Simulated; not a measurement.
# Cl4Be2, PBE: a self-consistent calculation at fixed positions

Program: an electronic-structure code (development build), plane waves with its own PAW datasets. The cell is a known structure type with other elements put in, then strained and with its atoms displaced. It was generated, and needn't be a real material.

## Input

Lengths are in Å, energies in eV and positions fractional. Keys for the starting density, mixing and convergence are left out.

```yaml
crystal:
  lattice:
    - [0.120326, 0.033017, 5.472853]
    - [5.368112, 0.078429, 0.120891]
    - [2.69716, 4.973921, -2.644993]
  atoms:
    - { symbol: Cl, position: [0.12563, 0.102232, 0.216584] }
    - { symbol: Cl, position: [0.850092, 0.880131, 0.797699] }
    - { symbol: Cl, position: [0.34495, 0.390258, 0.768439] }
    - { symbol: Cl, position: [0.634584, 0.680509, 0.222824] }
    - { symbol: Be, position: [0.199006, 0.064406, 0.92907] }
    - { symbol: Be, position: [0.758437, 0.967657, 0.020468] }
kpoints:
  mp_grid: { grid: [4, 4, 4], shift: [0.0, 0.0, 0.0] }
magnetization:
  spin_polarized: false
scf:
  occupations: { method: fermi_dirac }
  lower_state_search: "off"
hamiltonian:
  pseudopotentials: { kind: paw }
  xc: pbe
basis:
  ecutwfc: 420
```

## Result

- Free energy: -4510.9832 eV per cell, -751.8305 eV per atom (its zero depends on the PAW datasets)
- Energy extrapolated to zero smearing: -4510.9832 eV per cell
- Valence electrons: 32
- k-points at the start of the run: 36
- Spin: not polarised

Electrons near each atom are the smooth valence density's integral over a sphere (radii in Å: Cl 1.28, Be 1.31). The spheres may overlap, only waves up to 11 Å⁻¹ are summed, and the values aren't ionic charges.

| Atom | Electrons |
|---|---|
| Cl 1 | 6.24 |
| Cl 2 | 6.31 |
| Cl 3 | 6.23 |
| Cl 4 | 6.29 |
| Be 5 | 2.01 |
| Be 6 | 2.56 |

Long-wave Fourier components of the smooth valence density, as its integral over the cell times exp(-iG·r), in electrons:

| h k l | d, Å | Re | Im |
|---|---|---|---|
| 0 0 1 | 4.949 | 6.44 | 0.14 |
| 1 0 0 | 4.810 | 0.73 | 0.16 |
| 0 1 1 | 4.773 | 4.87 | -1.42 |
| 1 0 -1 | 4.764 | 0.06 | 0.88 |
| 0 1 0 | 4.659 | 3.67 | 1.66 |
| 1 1 0 | 3.916 | -2.51 | 0.46 |
| 1 -1 -1 | 3.747 | 5.31 | 0.62 |
| 1 1 1 | 3.116 | -14.3 | 0.36 |
| 1 1 -1 | 3.028 | 12.8 | 0.05 |
| 1 -1 -2 | 3.006 | -11.9 | -2.09 |
| 1 -1 0 | 2.970 | 13.9 | 2.28 |
| 0 1 2 | 2.847 | -0.51 | -0.47 |
| 1 0 1 | 2.839 | 1.17 | 0.43 |
| 1 0 -2 | 2.811 | 0.82 | -0.14 |

This state isn't known to be the ground state.
